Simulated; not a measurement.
# S4ZnIn2, PBE with spin-orbit coupling: a self-consistent calculation at fixed positions

Program: an electronic-structure code (development build), plane waves with its own PAW datasets. The cell is strained, with displaced atoms. It was generated, and needn't be a real material.

## Input

Lengths are in Å, energies in eV and positions fractional. Keys for the starting density, mixing and convergence are left out.

```yaml
crystal:
  lattice:
    - [3.811548, 0.066734, -0.063996]
    - [-1.84798, 3.250776, 0.019628]
    - [-2.091849, 1.015516, 11.914234]
  atoms:
    - { symbol: S, position: [0.469922, 0.533249, 0.383459] }
    - { symbol: S, position: [0.306303, 0.734638, 0.883373] }
    - { symbol: S, position: [0.901291, 0.14754, 0.62134] }
    - { symbol: S, position: [0.017331, 0.958258, 0.122821] }
    - { symbol: Zn, position: [0.406593, 0.604049, 0.18462] }
    - { symbol: In, position: [0.164342, 0.860282, 0.495429] }
    - { symbol: In, position: [0.924016, 0.069402, 0.809475] }
kpoints:
  mp_grid: { grid: [5, 6, 2], shift: [0.0, 0.5, 0.5] }
magnetization:
  noncollinear: true
  spin_orbit: true
scf:
  occupations: { method: cold, width: 0.0121 }
hamiltonian:
  pseudopotentials: { kind: paw_fr }
  xc: pbe
total_charge: -2
basis:
  ecutwfc: 420
```

## Result

- Free energy: -18111.3383 eV per cell, -2587.3340 eV per atom (its zero depends on the PAW datasets)
- Energy extrapolated to zero smearing: -18111.3382 eV per cell
- Valence electrons: 64
- k-points at the start of the run: 30
- Spin: spinor wavefunctions, with every site's spin moment under 0.01 μB

Electrons near each atom are the smooth valence density's integral over a sphere (radii in Å: S 1.32, Zn 1.40, In 1.40). The spheres may overlap, only waves up to 11 Å⁻¹ are summed, and the values aren't ionic charges.

| Atom | Electrons |
|---|---|
| S 1 | 5.58 |
| S 2 | 5.69 |
| S 3 | 5.65 |
| S 4 | 5.53 |
| Zn 5 | 11.62 |
| In 6 | 11.78 |
| In 7 | 12.07 |

Long-wave Fourier components of the smooth valence density, as its integral over the cell times exp(-iG·r), in electrons:

| h k l | d, Å | Re | Im |
|---|---|---|---|
| 0 0 1 | 11.881 | -3.31 | 0.50 |
| 0 0 2 | 5.941 | -2.97 | 0.17 |
| 0 0 3 | 3.960 | -26.4 | -1.54 |
| 1 0 0 | 3.320 | 5.64 | -10.2 |
| 1 0 -1 | 3.308 | 5.55 | -11.1 |
| 0 1 0 | 3.271 | 7.07 | 10.3 |
| 1 -1 -1 | 3.239 | 5.00 | 14.0 |
| 0 1 1 | 3.224 | 6.34 | 12.7 |
| 1 -1 0 | 3.179 | 7.85 | 11.3 |
| 1 0 1 | 3.098 | -10.4 | 16.8 |
| 0 1 -1 | 3.087 | -11.0 | -14.8 |
| 1 -1 -2 | 3.075 | -9.47 | -15.3 |
| 1 0 -2 | 3.068 | 4.62 | -7.59 |
| 0 1 2 | 2.974 | 5.14 | 7.67 |

This state isn't known to be the ground state.
